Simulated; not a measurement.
# Bi2GeO4Ga, a composed functional: a self-consistent calculation at fixed positions

Program: an electronic-structure code (development build), plane waves with its own PAW datasets. The cell is a known structure type with other elements put in, at an estimated volume. It was generated, and needn't be a real material.

## Input

Lengths are in Å, energies in eV and positions fractional. Keys for the starting density, mixing and convergence are left out.

```yaml
crystal:
  lattice:
    - [3.632119, 0.0, 0.0]
    - [0.0, 3.632119, 0.0]
    - [0.0, 0.0, 8.954367]
  atoms:
    - { symbol: Bi, position: [0.5, 0.5, 0.7428] }
    - { symbol: Bi, position: [0.5, 0.5, 0.2572] }
    - { symbol: Ge, position: [0.0, 0.0, 0.5] }
    - { symbol: O, position: [0.5, 0.0, 0.86] }
    - { symbol: O, position: [0.0, 0.5, 0.86] }
    - { symbol: O, position: [0.5, 0.0, 0.14] }
    - { symbol: O, position: [0.0, 0.5, 0.14] }
    - { symbol: Ga, position: [0.0, 0.0, 0.0] }
kpoints:
  mp_grid: { grid: [5, 5, 2], shift: [0.5, 0.5, 0.5] }
magnetization:
  spin_polarized: false
scf:
  occupations: { method: gaussian, width: 0.059 }
  lower_state_search: "off"
hamiltonian:
  pseudopotentials: { kind: paw }
  xc: { exchange: r2scan, correlation: pbesol }
basis:
  ecutwfc: 500
```

## Result

- Free energy: -35230.7413 eV per cell, -4403.8427 eV per atom (its zero depends on the PAW datasets)
- Energy extrapolated to zero smearing: -35230.7360 eV per cell
- Valence electrons: 81
- k-points at the start of the run: 6
- Spin: not polarised

Electrons near each atom are the smooth valence density's integral over a sphere (radii in Å: Bi 1.40, Ge 1.40, O 0.95, Ga 1.40). The spheres may overlap, only waves up to 11 Å⁻¹ are summed, and the values aren't ionic charges.

| Atom | Electrons |
|---|---|
| Bi 1 | 13.00 |
| Bi 2 | 13.00 |
| Ge 3 | 12.60 |
| O 4 | 5.84 |
| O 5 | 5.84 |
| O 6 | 5.84 |
| O 7 | 5.84 |
| Ga 8 | 11.86 |

Long-wave Fourier components of the smooth valence density, as its integral over the cell times exp(-iG·r), in electrons:

| h k l | d, Å | Re | Im |
|---|---|---|---|
| 0 0 1 | 8.954 | 12.5 | 0.00 |
| 0 0 2 | 4.477 | -3.29 | 0.00 |
| 0 1 0 | 3.632 | 1.88 | 0.00 |
| 1 0 0 | 3.632 | 1.88 | 0.00 |
| 0 1 1 | 3.366 | 0.11 | 0.00 |
| 0 1 -1 | 3.366 | 0.11 | 0.00 |
| 1 0 1 | 3.366 | 0.11 | 0.00 |
| 1 0 -1 | 3.366 | 0.11 | 0.00 |
| 0 0 3 | 2.985 | -13.9 | 0.00 |
| 0 1 2 | 2.821 | 32.6 | 0.00 |
| 0 1 -2 | 2.821 | 32.6 | 0.00 |
| 1 0 2 | 2.821 | 32.6 | 0.00 |
| 1 0 -2 | 2.821 | 32.6 | 0.00 |
| 1 1 0 | 2.568 | 13.9 | 0.00 |

This state isn't known to be the ground state.
